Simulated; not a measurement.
# TiC3H9, a composed functional: a self-consistent calculation at fixed positions

Program: an electronic-structure code (development build), plane waves with its own PAW datasets. The system is an isolated atom, molecule or cluster in a periodic box.

## Input

Lengths are in Å, energies in eV and positions fractional. Keys for the starting density, mixing and convergence are left out.

```yaml
crystal:
  lattice:
    - [14.929871, 0.0, 0.0]
    - [0.0, 15.558871, 0.0]
    - [0.0, 0.0, 14.836407]
  atoms:
    - { symbol: Ti, position: [0.518529371, 0.51190569, 0.460994341], spin: 1 }
    - { symbol: C, position: [0.47656154, 0.38512733, 0.427352881] }
    - { symbol: H, position: [0.427488294, 0.365672521, 0.483159232] }
    - { symbol: H, position: [0.438163617, 0.385611746, 0.362806737] }
    - { symbol: H, position: [0.530868051, 0.345960074, 0.420370828] }
    - { symbol: C, position: [0.584147569, 0.504894693, 0.588816807] }
    - { symbol: H, position: [0.532969025, 0.480132354, 0.637193263] }
    - { symbol: H, position: [0.639464503, 0.46337368, 0.586545753] }
    - { symbol: H, position: [0.604346772, 0.567124068, 0.612822886] }
    - { symbol: C, position: [0.404309276, 0.589055781, 0.477454238] }
    - { symbol: H, position: [0.360535497, 0.562373885, 0.528625019] }
    - { symbol: H, position: [0.423052499, 0.654039926, 0.501361985] }
    - { symbol: H, position: [0.367712819, 0.593269725, 0.416248622] }
kpoints:
  mp_grid: { grid: [1, 1, 1], shift: [0.0, 0.0, 0.0] }
magnetization:
  spin_polarized: true
scf:
  occupations: { method: fermi_dirac, width: 0.0119 }
hamiltonian:
  pseudopotentials: { kind: paw }
  xc: { exchange: r2scan, correlation: pbesol }
basis:
  ecutwfc: 500
```

## Result

- Free energy: -3410.7494 eV per cell, -262.3653 eV per atom (its zero depends on the PAW datasets)
- Energy extrapolated to zero smearing: -3410.7494 eV per cell
- Valence electrons: 33
- k-points at the start of the run: 1
- Spin: collinear
- Total spin moment of the cell: about 1.0 μB

Electrons near each atom are the smooth valence density's integral over a sphere (radii in Å: Ti 1.40, C 1.06, H 0.66). The spheres may overlap, only waves up to 11 Å⁻¹ are summed, and the values aren't ionic charges. The spin moments are the program's own, from other spheres that don't overlap.

| Atom | Electrons | Spin moment, μB |
|---|---|---|
| Ti 1 | 10.90 | 0.63 |
| C 2 | 4.45 | -0.01 |
| H 3 | 0.80 | 0.00 |
| H 4 | 0.84 | 0.00 |
| H 5 | 0.97 | 0.00 |
| C 6 | 4.49 | -0.01 |
| H 7 | 0.84 | 0.00 |
| H 8 | 0.92 | 0.00 |
| H 9 | 0.89 | 0.00 |
| C 10 | 4.49 | -0.01 |
| H 11 | 0.88 | 0.00 |
| H 12 | 0.85 | 0.00 |
| H 13 | 0.91 | 0.00 |

Long-wave Fourier components of the smooth valence density, as its integral over the cell times exp(-iG·r), in electrons:

| h k l | d, Å | Re | Im |
|---|---|---|---|
| 0 1 0 | 15.559 | -28.9 | 0.05 |
| 1 0 0 | 14.930 | -29.4 | -0.51 |
| 0 0 1 | 14.836 | -29.6 | -2.70 |
| 1 1 0 | 10.773 | 27.0 | 0.16 |
| 1 -1 0 | 10.773 | 24.5 | -1.04 |
| 0 1 1 | 10.737 | 24.4 | 1.23 |
| 0 1 -1 | 10.737 | 27.4 | -2.16 |
| 1 0 1 | 10.524 | 23.7 | 3.84 |
| 1 0 -1 | 10.524 | 29.1 | -2.05 |
| 1 1 1 | 8.717 | -20.5 | -2.20 |
| 1 1 -1 | 8.717 | -28.4 | 1.89 |
| 1 -1 1 | 8.717 | -21.0 | -1.80 |
| 1 -1 -1 | 8.717 | -22.7 | 2.12 |
| 0 2 0 | 7.779 | 19.3 | -1.22 |

This state isn't known to be the ground state.
